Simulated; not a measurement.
# Bi2Au4, PBE with spin-orbit coupling: a self-consistent calculation at fixed positions

Program: an electronic-structure code (development build), plane waves with its own PAW datasets. The cell matches entry 9013900 of the Crystallography Open Database, at 1.025 times its volume per atom.

## Input

Lengths are in Å, energies in eV and positions fractional. Keys for the starting density, mixing and convergence are left out.

```yaml
crystal:
  lattice:
    - [0.0, 4.003825, 4.003825]
    - [4.003825, 0.0, 4.003825]
    - [4.003825, 4.003825, 0.0]
  atoms:
    - { symbol: Bi, position: [0.0, 0.0, 0.0] }
    - { symbol: Bi, position: [0.25, 0.25, 0.25] }
    - { symbol: Au, position: [0.625, 0.625, 0.625] }
    - { symbol: Au, position: [0.125, 0.625, 0.625] }
    - { symbol: Au, position: [0.625, 0.625, 0.125] }
    - { symbol: Au, position: [0.625, 0.125, 0.625] }
kpoints:
  mp_grid: { grid: [4, 4, 4], shift: [0.0, 0.0, 0.0] }
magnetization:
  noncollinear: true
  spin_orbit: true
scf:
  occupations: { method: gaussian, width: 0.074 }
hamiltonian:
  pseudopotentials: { kind: paw_fr }
  xc: pbe
basis:
  ecutwfc: 420
```

## Result

- Free energy: -77624.1886 eV per cell, -12937.3648 eV per atom (its zero depends on the PAW datasets)
- Energy extrapolated to zero smearing: -77624.1873 eV per cell
- Valence electrons: 106
- k-points at the start of the run: 8
- Spin: spinor wavefunctions, with every site's spin moment under 0.01 μB

Electrons near each atom are the smooth valence density's integral over a sphere (radii in Å: Bi 1.40, Au 1.40). The spheres may overlap, only waves up to 11 Å⁻¹ are summed, and the values aren't ionic charges.

| Atom | Electrons |
|---|---|
| Bi 1 | 12.73 |
| Bi 2 | 12.73 |
| Au 3 | 17.84 |
| Au 4 | 17.84 |
| Au 5 | 17.84 |
| Au 6 | 17.84 |

Long-wave Fourier components of the smooth valence density, as its integral over the cell times exp(-iG·r), in electrons:

| h k l | d, Å | Re | Im |
|---|---|---|---|
| 0 0 1 | 4.623 | -10.6 | 10.6 |
| 0 1 0 | 4.623 | -10.6 | 10.6 |
| 1 0 0 | 4.623 | -10.6 | 10.6 |
| 1 1 1 | 4.623 | -10.6 | -10.6 |
| 0 1 -1 | 2.831 | 14.7 | 0.00 |
| 1 0 -1 | 2.831 | 14.7 | 0.00 |
| 1 1 2 | 2.831 | 14.7 | 0.00 |
| 1 2 1 | 2.831 | 14.7 | 0.00 |
| 1 -1 0 | 2.831 | 14.7 | 0.00 |
| 2 1 1 | 2.831 | 14.7 | 0.00 |
| 0 1 2 | 2.414 | 19.1 | 19.1 |
| 0 2 1 | 2.414 | 19.1 | 19.1 |
| 1 0 2 | 2.414 | 19.1 | 19.1 |
| 1 1 -1 | 2.414 | 19.1 | -19.1 |

This state isn't known to be the ground state.
